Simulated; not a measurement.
# Ga18K6, PBE: a self-consistent calculation at fixed positions

Program: an electronic-structure code (development build), plane waves with its own PAW datasets. The cell is strained, with displaced atoms. It was generated, and needn't be a real material.

## Input

Lengths are in Å, energies in eV and positions fractional. Keys for the starting density, mixing and convergence are left out.

```yaml
crystal:
  lattice:
    - [-2.958843, 3.204086, 7.568179]
    - [6.14302, 0.100396, 0.053001]
    - [3.159636, 9.557598, -7.459812]
  atoms:
    - { symbol: Ga, position: [0.081886, 0.698526, 0.303515] }
    - { symbol: Ga, position: [0.592082, 0.708372, 0.798391] }
    - { symbol: Ga, position: [0.253402, 0.615585, 0.0423] }
    - { symbol: Ga, position: [0.756429, 0.602561, 0.545392] }
    - { symbol: Ga, position: [0.088565, 0.088504, 0.301587] }
    - { symbol: Ga, position: [0.596028, 0.088826, 0.807144] }
    - { symbol: Ga, position: [0.062721, 0.616516, 0.84472] }
    - { symbol: Ga, position: [0.561224, 0.60639, 0.348448] }
    - { symbol: Ga, position: [0.338183, 0.438632, 0.886733] }
    - { symbol: Ga, position: [0.83039, 0.417952, 0.392516] }
    - { symbol: Ga, position: [0.0674, 0.775268, 0.511103] }
    - { symbol: Ga, position: [0.558925, 0.785035, 0.010375] }
    - { symbol: Ga, position: [0.328427, 0.016686, 0.889026] }
    - { symbol: Ga, position: [0.830303, 0.018818, 0.388908] }
    - { symbol: Ga, position: [0.26373, 0.789108, 0.708955] }
    - { symbol: Ga, position: [0.766284, 0.779887, 0.212959] }
    - { symbol: K, position: [0.310206, 0.369956, 0.563264] }
    - { symbol: K, position: [0.812078, 0.372593, 0.067007] }
    - { symbol: K, position: [0.450055, 0.124588, 0.18968] }
    - { symbol: K, position: [0.945429, 0.13951, 0.688766] }
    - { symbol: K, position: [0.002992, 0.0053, 0.999899] }
    - { symbol: K, position: [0.501811, 0.011812, 0.497529] }
    - { symbol: Ga, position: [0.240966, 0.503642, 0.248912] }
    - { symbol: Ga, position: [0.745181, 0.499136, 0.74621] }
kpoints:
  mp_grid: { grid: [3, 3, 2], shift: [0.5, 0.0, 0.5] }
magnetization:
  spin_polarized: false
scf:
  occupations: { method: gaussian, width: 0.2779 }
  lower_state_search: "off"
hamiltonian:
  pseudopotentials: { kind: paw }
  xc: pbe
basis:
  ecutwfc: 420
```

## Result

- Free energy: -77324.6828 eV per cell, -3221.8618 eV per atom (its zero depends on the PAW datasets)
- Energy extrapolated to zero smearing: -77324.5992 eV per cell
- Valence electrons: 288
- k-points at the start of the run: 9
- Spin: not polarised

Electrons near each atom are the smooth valence density's integral over a sphere (radii in Å: Ga 1.40, K 1.40). The spheres may overlap, only waves up to 11 Å⁻¹ are summed, and the values aren't ionic charges.

| Atom | Electrons |
|---|---|
| Ga 1 | 12.11 |
| Ga 2 | 12.07 |
| Ga 3 | 12.04 |
| Ga 4 | 12.04 |
| Ga 5 | 12.07 |
| Ga 6 | 12.06 |
| Ga 7 | 12.03 |
| Ga 8 | 12.00 |
| Ga 9 | 11.97 |
| Ga 10 | 11.99 |
| Ga 11 | 11.95 |
| Ga 12 | 11.97 |
| Ga 13 | 11.99 |
| Ga 14 | 11.98 |
| Ga 15 | 12.00 |
| Ga 16 | 11.97 |
| K 17 | 7.86 |
| K 18 | 7.86 |
| K 19 | 7.87 |
| K 20 | 7.87 |
| K 21 | 7.87 |
| K 22 | 7.86 |
| Ga 23 | 12.12 |
| Ga 24 | 12.15 |

Long-wave Fourier components of the smooth valence density, as its integral over the cell times exp(-iG·r), in electrons:

| h k l | d, Å | Re | Im |
|---|---|---|---|
| 0 0 1 | 11.685 | -1.08 | 0.38 |
| 1 0 0 | 7.977 | 0.80 | 0.79 |
| 1 0 -1 | 7.566 | -30.0 | -0.94 |
| 1 0 1 | 5.912 | -20.8 | -50.6 |
| 0 0 2 | 5.843 | -23.4 | 48.5 |
| 0 1 0 | 5.723 | -20.0 | 50.3 |
| 1 -1 -1 | 5.657 | -24.1 | 49.9 |
| 0 1 1 | 5.531 | 1.31 | 1.83 |
| 1 0 -2 | 5.434 | -0.92 | -0.49 |
| 1 -1 0 | 5.371 | -3.80 | -0.64 |
| 1 -1 -2 | 4.852 | -0.61 | -0.82 |
| 0 1 -1 | 4.820 | 2.92 | 2.00 |
| 0 1 2 | 4.495 | 4.45 | 0.69 |
| 1 -1 1 | 4.354 | 4.36 | 2.60 |

This state isn't known to be the ground state.
